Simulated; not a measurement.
# LaHg2O4I, PBE with spin-orbit coupling: a self-consistent calculation at fixed positions

Program: an electronic-structure code (development build), plane waves with its own PAW datasets. The cell is a known structure type with other elements put in, at an estimated volume, with no exact symmetry. It was generated, and needn't be a real material.

## Input

Lengths are in Å, energies in eV and positions fractional. Keys for the starting density, mixing and convergence are left out.

```yaml
crystal:
  lattice:
    - [3.85790118, 0.00858498, -0.0701805]
    - [0.00858498, 3.94428768, -0.06187237]
    - [-0.16937426, -0.14932141, 9.56690064]
  atoms:
    - { symbol: La, position: [0.957099, 0.975705, 0.982822] }
    - { symbol: Hg, position: [0.476426, 0.469745, 0.738407] }
    - { symbol: Hg, position: [0.510389, 0.502797, 0.268045] }
    - { symbol: O, position: [0.459869, 0.031139, 0.839707] }
    - { symbol: O, position: [0.038719, 0.466124, 0.851319] }
    - { symbol: O, position: [0.485873, 0.98238, 0.144921] }
    - { symbol: O, position: [0.99894, 0.530618, 0.147982] }
    - { symbol: I, position: [0.987584, 0.004349, 0.484213] }
kpoints:
  mp_grid: { grid: [5, 5, 2], shift: [0.0, 0.5, 0.0] }
magnetization:
  noncollinear: true
  spin_orbit: true
scf:
  occupations: { method: fermi_dirac }
hamiltonian:
  pseudopotentials: { kind: paw_fr }
  xc: pbe
basis:
  ecutwfc: 420
```

## Result

- Free energy: -43745.4794 eV per cell, -5468.1849 eV per atom (its zero depends on the PAW datasets)
- Energy extrapolated to zero smearing: -43745.3699 eV per cell
- Valence electrons: 92
- k-points at the start of the run: 26
- Spin: spinor wavefunctions, with every site's spin moment under 0.01 μB

Electrons near each atom are the smooth valence density's integral over a sphere (radii in Å: La 1.40, Hg 1.40, O 0.95, I 1.40). The spheres may overlap, only waves up to 11 Å⁻¹ are summed, and the values aren't ionic charges.

| Atom | Electrons |
|---|---|
| La 1 | 8.39 |
| Hg 2 | 18.67 |
| Hg 3 | 18.45 |
| O 4 | 5.66 |
| O 5 | 5.65 |
| O 6 | 5.53 |
| O 7 | 5.53 |
| I 8 | 14.99 |

Long-wave Fourier components of the smooth valence density, as its integral over the cell times exp(-iG·r), in electrons:

| h k l | d, Å | Re | Im |
|---|---|---|---|
| 0 0 1 | 9.559 | 4.00 | -0.15 |
| 0 0 2 | 4.779 | -18.6 | 5.10 |
| 0 1 0 | 3.943 | -11.1 | -2.52 |
| 1 0 0 | 3.856 | -11.4 | -1.62 |
| 0 1 -1 | 3.686 | -9.43 | 1.24 |
| 1 0 -1 | 3.621 | -8.08 | -0.30 |
| 0 1 1 | 3.606 | 1.86 | 0.91 |
| 1 0 1 | 3.532 | 1.08 | -1.83 |
| 0 0 3 | 3.186 | -16.3 | -3.43 |
| 0 1 -2 | 3.089 | 36.0 | 1.25 |
| 1 0 -2 | 3.055 | 38.2 | 1.67 |
| 0 1 2 | 2.996 | 40.0 | 4.20 |
| 1 0 2 | 2.950 | 38.6 | 5.69 |
| 1 1 0 | 2.762 | 18.2 | 4.63 |

A later search on this cell and these settings reached a state 2.0 meV per atom lower, so the state above isn't the ground state.
